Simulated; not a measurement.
# Na2Ge2Al2, RPBE: a self-consistent calculation at fixed positions

Program: an electronic-structure code (development build), plane waves with its own PAW datasets. The cell is strained, with displaced atoms. It was generated, and needn't be a real material.

## Input

Lengths are in Å, energies in eV and positions fractional. Keys for the starting density, mixing and convergence are left out.

```yaml
crystal:
  lattice:
    - [4.146291, 0.010098, -0.040521]
    - [0.010098, 4.217832, -0.008255]
    - [-0.072274, -0.014723, 7.606427]
  atoms:
    - { symbol: Na, position: [0.315477, 0.346095, 0.625601] }
    - { symbol: Na, position: [0.769899, 0.80635, 0.387694] }
    - { symbol: Ge, position: [0.200481, 0.255639, 0.282715] }
    - { symbol: Ge, position: [0.734442, 0.68744, 0.799959] }
    - { symbol: Al, position: [0.703058, 0.288789, 0.952621] }
    - { symbol: Al, position: [0.265304, 0.777176, 0.998568] }
kpoints:
  mp_grid: { grid: [4, 4, 3], shift: [0.0, 0.0, 0.0] }
magnetization:
  spin_polarized: false
scf:
  occupations: { method: fermi_dirac, width: 0.1492 }
  lower_state_search: "off"
hamiltonian:
  pseudopotentials: { kind: paw }
  xc: rpbe
basis:
  ecutwfc: 420
```

## Result

- Free energy: -12658.5721 eV per cell, -2109.7620 eV per atom (its zero depends on the PAW datasets)
- Energy extrapolated to zero smearing: -12658.4802 eV per cell
- Valence electrons: 52
- k-points at the start of the run: 26
- Spin: not polarised

Electrons near each atom are the smooth valence density's integral over a sphere (radii in Å: Na 1.40, Ge 1.40, Al 1.40). The spheres may overlap, only waves up to 11 Å⁻¹ are summed, and the values aren't ionic charges.

| Atom | Electrons |
|---|---|
| Na 1 | 8.41 |
| Na 2 | 8.31 |
| Ge 3 | 12.69 |
| Ge 4 | 13.32 |
| Al 5 | 2.31 |
| Al 6 | 1.96 |

Long-wave Fourier components of the smooth valence density, as the integral over the cell of the density times exp(-iG·r), in electrons:

| h k l | d, Å | Re | Im |
|---|---|---|---|
| 0 0 1 | 7.605 | -6.34 | 0.85 |
| 0 1 0 | 4.218 | -6.57 | 0.04 |
| 1 0 0 | 4.146 | -0.20 | 1.10 |
| 0 0 2 | 3.803 | -16.0 | 11.4 |
| 0 1 -1 | 3.695 | 10.9 | 12.6 |
| 0 1 1 | 3.683 | -11.5 | -3.80 |
| 1 0 -1 | 3.670 | 11.2 | 11.5 |
| 1 0 1 | 3.611 | -11.2 | -2.38 |
| 1 1 0 | 2.964 | -26.2 | 1.35 |
| 1 -1 0 | 2.950 | 30.3 | 2.90 |
| 0 1 -2 | 2.830 | 16.0 | -0.97 |
| 1 0 -2 | 2.830 | 12.6 | -2.38 |
| 0 1 2 | 2.819 | -8.88 | 6.12 |
| 1 1 -1 | 2.777 | 6.78 | -9.30 |

This state isn't known to be the ground state.
